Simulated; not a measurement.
# GeCu2Se4Cd, LDA: a self-consistent calculation at fixed positions

Program: an electronic-structure code (development build), plane waves with its own PAW datasets. The cell is strained, with displaced atoms. It was generated, and needn't be a real material.

## Input

Lengths are in Å, energies in eV and positions fractional. Keys for the starting density, mixing and convergence are left out.

```yaml
crystal:
  lattice:
    - [-0.041696, 5.921915, -0.049904]
    - [5.991854, -0.041696, -0.034199]
    - [3.00796, 2.988089, -5.723372]
  atoms:
    - { symbol: Ge, position: [0.580211, 0.531082, 0.990023] }
    - { symbol: Cu, position: [0.217269, 0.648186, 0.583321], spin: 1, spin_axis: [-0.18198, -0.57325, 0.79891] }
    - { symbol: Cu, position: [0.777713, 0.239305, 0.481181], spin: 1, spin_axis: [-0.17917, 0.40237, 0.89777] }
    - { symbol: Se, position: [0.401549, 0.390322, 0.765967] }
    - { symbol: Se, position: [0.59471, 0.141374, 0.256191] }
    - { symbol: Se, position: [0.860385, 0.909876, 0.711] }
    - { symbol: Se, position: [0.154922, 0.628313, 0.231875] }
    - { symbol: Cd, position: [0.974203, 0.964145, 0.020734] }
kpoints:
  mp_grid: { grid: [4, 4, 3], shift: [0.0, 0.0, 0.5] }
magnetization:
  noncollinear: true
  spin_orbit: false
scf:
  occupations: { method: fermi_dirac, width: 0.0382 }
hamiltonian:
  pseudopotentials: { kind: paw }
  xc: lda
basis:
  ecutwfc: 420
```

## Result

- Free energy: -46978.3640 eV per cell, -5872.2955 eV per atom (its zero depends on the PAW datasets)
- Energy extrapolated to zero smearing: -46978.3639 eV per cell
- Valence electrons: 136
- k-points at the start of the run: 26
- Spin: spinor wavefunctions, with every site's spin moment under 0.01 μB

Electrons near each atom are the smooth valence density's integral over a sphere (radii in Å: Ge 1.40, Cu 1.40, Se 1.40, Cd 1.40). The spheres may overlap, only waves up to 11 Å⁻¹ are summed, and the values aren't ionic charges.

| Atom | Electrons |
|---|---|
| Ge 1 | 13.01 |
| Cu 2 | 18.41 |
| Cu 3 | 18.54 |
| Se 4 | 15.05 |
| Se 5 | 15.01 |
| Se 6 | 15.22 |
| Se 7 | 14.99 |
| Cd 8 | 18.72 |

Long-wave Fourier components of the smooth valence density, as its integral over the cell times exp(-iG·r), in electrons:

| h k l | d, Å | Re | Im |
|---|---|---|---|
| 0 0 1 | 5.680 | -3.76 | 4.76 |
| 0 1 1 | 5.325 | -0.51 | 3.37 |
| 1 0 1 | 5.287 | 2.87 | 0.81 |
| 0 1 0 | 5.274 | -4.01 | 0.62 |
| 1 0 0 | 5.214 | 6.82 | 7.47 |
| 1 -1 0 | 4.241 | -4.16 | 7.90 |
| 1 1 1 | 4.182 | -6.73 | -5.44 |
| 1 -1 1 | 3.405 | 41.6 | 24.9 |
| 1 1 2 | 3.401 | 52.3 | -49.6 |
| 1 -1 -1 | 3.392 | 55.2 | -52.4 |
| 1 1 0 | 3.336 | 52.1 | 54.2 |
| 0 1 2 | 3.218 | 22.0 | -1.77 |
| 1 0 2 | 3.215 | 1.24 | 1.45 |
| 0 1 -1 | 3.184 | 13.2 | 14.2 |

This state isn't known to be the ground state.
